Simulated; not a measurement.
# K2Au8Sn4, PBE: a self-consistent calculation at fixed positions

Program: an electronic-structure code (development build), plane waves with its own PAW datasets. The cell is strained, with displaced atoms. It was generated, and needn't be a real material.

## Input

Lengths are in Å, energies in eV and positions fractional. Keys for the starting density, mixing and convergence are left out.

```yaml
crystal:
  lattice:
    - [-4.566171, 4.572234, 4.241139]
    - [4.568376, -4.565395, 4.236126]
    - [4.536244, 4.535468, -4.23374]
  atoms:
    - { symbol: K, position: [0.505538, 0.007891, 0.490422] }
    - { symbol: K, position: [0.989715, 0.489847, 0.500586] }
    - { symbol: Au, position: [0.229912, 0.202277, 0.285175] }
    - { symbol: Au, position: [0.768045, 0.081111, 0.018548] }
    - { symbol: Au, position: [0.948841, 0.941584, 0.696342] }
    - { symbol: Au, position: [0.070905, 0.756334, 0.985534] }
    - { symbol: Au, position: [0.721169, 0.432089, 0.987053] }
    - { symbol: Au, position: [0.276102, 0.252434, 0.689631] }
    - { symbol: Au, position: [0.450029, 0.727531, 0.008796] }
    - { symbol: Au, position: [0.563091, 0.573895, 0.300568] }
    - { symbol: Sn, position: [0.590696, 0.595378, 0.70529] }
    - { symbol: Sn, position: [0.385447, 0.094679, 0.987491] }
    - { symbol: Sn, position: [0.896986, 0.89617, 0.301338] }
    - { symbol: Sn, position: [0.135494, 0.421504, 0.01222] }
kpoints:
  mp_grid: { grid: [3, 3, 3], shift: [0.0, 0.0, 0.0] }
magnetization:
  spin_polarized: false
scf:
  occupations: { method: fermi_dirac }
  lower_state_search: "off"
hamiltonian:
  pseudopotentials: { kind: paw }
  xc: pbe
basis:
  ecutwfc: 420
```

## Result

- Free energy: -132370.1069 eV per cell, -9455.0076 eV per atom (its zero depends on the PAW datasets)
- Energy extrapolated to zero smearing: -132370.0151 eV per cell
- Valence electrons: 226
- k-points at the start of the run: 14
- Spin: not polarised

Electrons near each atom are the smooth valence density's integral over a sphere (radii in Å: K 1.40, Au 1.40, Sn 1.40). The spheres may overlap, only waves up to 11 Å⁻¹ are summed, and the values aren't ionic charges.

| Atom | Electrons |
|---|---|
| K 1 | 7.84 |
| K 2 | 7.83 |
| Au 3 | 17.80 |
| Au 4 | 17.75 |
| Au 5 | 17.80 |
| Au 6 | 17.80 |
| Au 7 | 17.78 |
| Au 8 | 17.86 |
| Au 9 | 17.86 |
| Au 10 | 17.81 |
| Sn 11 | 12.15 |
| Sn 12 | 12.18 |
| Sn 13 | 12.20 |
| Sn 14 | 12.18 |

Long-wave Fourier components of the smooth valence density, as its integral over the cell times exp(-iG·r), in electrons:

| h k l | d, Å | Re | Im |
|---|---|---|---|
| 1 -1 0 | 6.460 | 50.4 | -4.51 |
| 0 0 1 | 6.418 | 48.5 | -1.15 |
| 1 0 0 | 6.210 | -3.79 | -3.11 |
| 0 1 0 | 6.206 | 2.06 | -0.25 |
| 1 0 -1 | 6.203 | -5.03 | -2.37 |
| 0 1 -1 | 6.200 | -5.64 | 4.17 |
| 1 -1 1 | 4.554 | -27.7 | 1.45 |
| 1 -1 -1 | 4.552 | -42.5 | 2.00 |
| 1 1 -1 | 4.239 | 31.5 | -0.30 |
| 2 -1 0 | 3.681 | -7.24 | -18.1 |
| 2 -1 -1 | 3.679 | -0.56 | -13.6 |
| 1 -2 0 | 3.678 | 7.93 | 7.51 |
| 1 -2 1 | 3.677 | -6.00 | 11.7 |
| 1 0 1 | 3.666 | -1.07 | 11.0 |

This state isn't known to be the ground state.
